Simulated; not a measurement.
# K2RbGaF6, r2SCAN: a self-consistent calculation at fixed positions

Program: an electronic-structure code (development build), plane waves with its own PAW datasets. The cell is a crystal's, with a point defect. It was generated, and needn't be a real material.

## Input

Lengths are in Å, energies in eV and positions fractional. Keys for the starting density, mixing and convergence are left out.

```yaml
crystal:
  lattice:
    - [-0.006428, 4.239693, 4.417091]
    - [4.537067, -0.117968, 4.528632]
    - [4.363742, 4.177908, 0.055357]
  atoms:
    - { symbol: K, position: [0.213172, 0.259359, 0.235277] }
    - { symbol: K, position: [0.761968, 0.719256, 0.714282] }
    - { symbol: Rb, position: [0.99298, 0.039016, 0.013944] }
    - { symbol: Ga, position: [0.518428, 0.532282, 0.439326] }
    - { symbol: F, position: [0.698268, 0.261254, 0.340592] }
    - { symbol: F, position: [0.29209, 0.723292, 0.262965] }
    - { symbol: F, position: [0.326065, 0.709006, 0.686223] }
    - { symbol: F, position: [0.678759, 0.316854, 0.722167] }
    - { symbol: F, position: [0.27754, 0.301848, 0.712194] }
    - { symbol: F, position: [0.649709, 0.717925, 0.300876] }
kpoints:
  mp_grid: { grid: [4, 4, 4], shift: [0.0, 0.5, 0.5] }
magnetization:
  spin_polarized: false
scf:
  occupations: { method: fermi_dirac, width: 0.0705 }
  lower_state_search: "off"
hamiltonian:
  pseudopotentials: { kind: paw }
  xc: r2scan
basis:
  ecutwfc: 500
```

## Result

- Free energy: -15019.2604 eV per cell, -1501.9260 eV per atom (its zero depends on the PAW datasets)
- Energy extrapolated to zero smearing: -15019.2604 eV per cell
- Valence electrons: 82
- k-points at the start of the run: 32
- Spin: not polarised

Electrons near each atom are the smooth valence density's integral over a sphere (radii in Å: K 1.40, Rb 1.40, Ga 1.40, F 0.96). The spheres may overlap, only waves up to 11 Å⁻¹ are summed, and the values aren't ionic charges.

| Atom | Electrons |
|---|---|
| K 1 | 7.77 |
| K 2 | 7.80 |
| Rb 3 | 7.58 |
| Ga 4 | 16.11 |
| F 5 | 6.82 |
| F 6 | 6.85 |
| F 7 | 6.77 |
| F 8 | 6.77 |
| F 9 | 6.74 |
| F 10 | 7.12 |

Long-wave Fourier components of the smooth valence density, as its integral over the cell times exp(-iG·r), in electrons:

| h k l | d, Å | Re | Im |
|---|---|---|---|
| 0 1 0 | 5.219 | -15.4 | 0.87 |
| 1 0 0 | 5.050 | -16.8 | 0.41 |
| 1 1 1 | 5.032 | -14.6 | -2.77 |
| 0 0 1 | 4.954 | -15.8 | -3.88 |
| 0 1 1 | 4.448 | 18.7 | -5.50 |
| 1 1 0 | 4.443 | 18.3 | -8.25 |
| 1 0 1 | 4.265 | 17.2 | -1.81 |
| 1 2 1 | 3.203 | 14.5 | -1.93 |
| 1 -1 0 | 3.143 | 15.9 | 5.11 |
| 0 1 -1 | 3.095 | 12.9 | -2.74 |
| 1 0 -1 | 3.087 | 17.7 | -6.45 |
| 2 1 1 | 3.059 | 16.6 | -3.06 |
| 1 1 2 | 3.018 | 13.3 | 8.38 |
| 0 2 1 | 2.734 | -2.19 | 1.20 |

This state isn't known to be the ground state.
